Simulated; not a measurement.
# N3F6, a composed functional: a self-consistent calculation at fixed positions

Program: an electronic-structure code (development build), plane waves with its own PAW datasets. The cell is a known structure type with other elements put in, at an estimated volume. It was generated, and needn't be a real material.

## Input

Lengths are in Å, energies in eV and positions fractional. Keys for the starting density, mixing and convergence are left out.

```yaml
crystal:
  lattice:
    - [2.498528, 4.327574, 0.0]
    - [-2.498528, 4.327574, 0.0]
    - [0.0, 0.0, 5.486564]
  atoms:
    - { symbol: "N", position: [0.5, 0.5, 0.0] }
    - { symbol: "N", position: [0.5, 0.0, 0.33333] }
    - { symbol: "N", position: [0.0, 0.5, 0.66667] }
    - { symbol: F, position: [0.211, 0.211, 0.5] }
    - { symbol: F, position: [0.789, 0.422, 0.83333] }
    - { symbol: F, position: [0.578, 0.211, 0.16667] }
    - { symbol: F, position: [0.789, 0.789, 0.5] }
    - { symbol: F, position: [0.211, 0.578, 0.83333] }
    - { symbol: F, position: [0.422, 0.789, 0.16667] }
kpoints:
  mp_grid: { grid: [4, 4, 4], shift: [0.0, 0.0, 0.5] }
magnetization:
  spin_polarized: false
scf:
  occupations: { method: cold, width: 0.179 }
  lower_state_search: "off"
hamiltonian:
  pseudopotentials: { kind: paw }
  xc: { exchange: { b88: 0.48, pbe: 0.52 }, correlation: pbe }
basis:
  ecutwfc: 420
```

## Result

- Free energy: -5979.6416 eV per cell, -664.4046 eV per atom (its zero depends on the PAW datasets)
- Energy extrapolated to zero smearing: -5979.6373 eV per cell
- Valence electrons: 57
- k-points at the start of the run: 8
- Spin: not polarised

Electrons near each atom are the smooth valence density's integral over a sphere (radii in Å: N 1.02, F 0.96). The spheres may overlap, only waves up to 11 Å⁻¹ are summed, and the values aren't ionic charges.

| Atom | Electrons |
|---|---|
| N 1 | 4.82 |
| N 2 | 4.82 |
| N 3 | 4.82 |
| F 4 | 6.71 |
| F 5 | 6.71 |
| F 6 | 6.71 |
| F 7 | 6.71 |
| F 8 | 6.71 |
| F 9 | 6.71 |

Long-wave Fourier components of the smooth valence density, as its integral over the cell times exp(-iG·r), in electrons:

| h k l | d, Å | Re | Im |
|---|---|---|---|
| 1 1 0 | 4.328 | -8.66 | 0.00 |
| 0 1 0 | 4.328 | -8.66 | 0.00 |
| 1 0 0 | 4.328 | -8.66 | 0.00 |
| 1 1 1 | 3.398 | 19.5 | 0.00 |
| 1 1 -1 | 3.398 | 19.5 | 0.00 |
| 0 1 1 | 3.398 | -9.74 | -16.9 |
| 0 1 -1 | 3.398 | -9.74 | 16.9 |
| 1 0 1 | 3.398 | -9.74 | 16.9 |
| 1 0 -1 | 3.398 | -9.74 | -16.9 |
| 1 2 0 | 2.498 | -5.85 | 0.00 |
| 1 -1 0 | 2.498 | -5.85 | 0.00 |
| 2 1 0 | 2.498 | -5.85 | 0.00 |
| 0 1 2 | 2.317 | 2.72 | -4.72 |
| 0 1 -2 | 2.317 | 2.72 | 4.72 |

This state isn't known to be the ground state.
